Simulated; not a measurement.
# Au2YbSi2, a composed functional: a self-consistent calculation at fixed positions

Program: an electronic-structure code (development build), plane waves with its own PAW datasets. The cell is strained, with displaced atoms. It was generated, and needn't be a real material.

## Input

Lengths are in Å, energies in eV and positions fractional. Keys for the starting density, mixing and convergence are left out.

```yaml
crystal:
  lattice:
    - [-0.005968, 4.339665, 0.01864]
    - [4.334116, -0.005968, -0.000766]
    - [2.164972, 2.144999, -5.043852]
  atoms:
    - { symbol: Au, position: [0.772013, 0.249172, 0.490463] }
    - { symbol: Au, position: [0.193332, 0.754871, 0.503454] }
    - { symbol: Yb, position: [0.949511, 0.020715, 0.004361], spin: 1.0 }
    - { symbol: Si, position: [0.398838, 0.393857, 0.232969] }
    - { symbol: Si, position: [0.596476, 0.632343, 0.767828] }
kpoints:
  mp_grid: { grid: [3, 3, 2], shift: [0, 0, 0] }
magnetization:
  spin_polarized: true
scf:
  occupations: { method: fermi_dirac }
hamiltonian:
  pseudopotentials: { kind: paw }
  xc:
    exchange: pbe
    correlation: pbe
    exx: [{ coeff: 0.367, omega: 0.903 }, { coeff: 0.102 }]
basis:
  ecutwfc: 420
```

## Result

The hybrid ran on the mesh above. Its free energy and density were then corrected to a 5×5×4 mesh, by adding the change that a PBE run showed between the two meshes.

- Free energy: -41371.5930 eV per cell, -8274.3186 eV per atom (its zero depends on the PAW datasets)
- Valence electrons: 70
- k-points at the start of the run: 10
- Spin: collinear, with every site's spin moment under 0.01 μB

Electrons near each atom are the smooth valence density's integral over a sphere (radii in Å: Au 1.40, Yb 1.40, Si 1.40). The spheres may overlap, only waves up to 11 Å⁻¹ are summed, and the values aren't ionic charges.

| Atom | Electrons |
|---|---|
| Au 1 | 18.08 |
| Au 2 | 18.07 |
| Yb 3 | 22.09 |
| Si 4 | 3.54 |
| Si 5 | 3.54 |

Long-wave Fourier components of the smooth valence density, as its integral over the cell times exp(-iG·r), in electrons:

| h k l | d, Å | Re | Im |
|---|---|---|---|
| 0 0 1 | 5.053 | -10.5 | -1.17 |
| 1 0 0 | 4.000 | 21.8 | 6.67 |
| 0 1 1 | 3.984 | 14.1 | -2.74 |
| 0 1 0 | 3.983 | 16.5 | -2.24 |
| 1 0 1 | 3.975 | 9.77 | 4.66 |
| 1 -1 0 | 3.071 | -5.63 | 4.67 |
| 1 1 1 | 3.062 | -4.55 | -0.22 |
| 1 0 -1 | 2.672 | 9.15 | 4.67 |
| 0 1 2 | 2.660 | 17.8 | -2.83 |
| 0 1 -1 | 2.659 | 16.5 | -1.65 |
| 1 0 2 | 2.650 | 18.9 | 4.47 |
| 1 -1 -1 | 2.632 | 33.4 | 9.01 |
| 1 1 0 | 2.626 | 35.1 | 4.75 |
| 1 -1 1 | 2.617 | 33.6 | 8.98 |

This state isn't known to be the ground state.
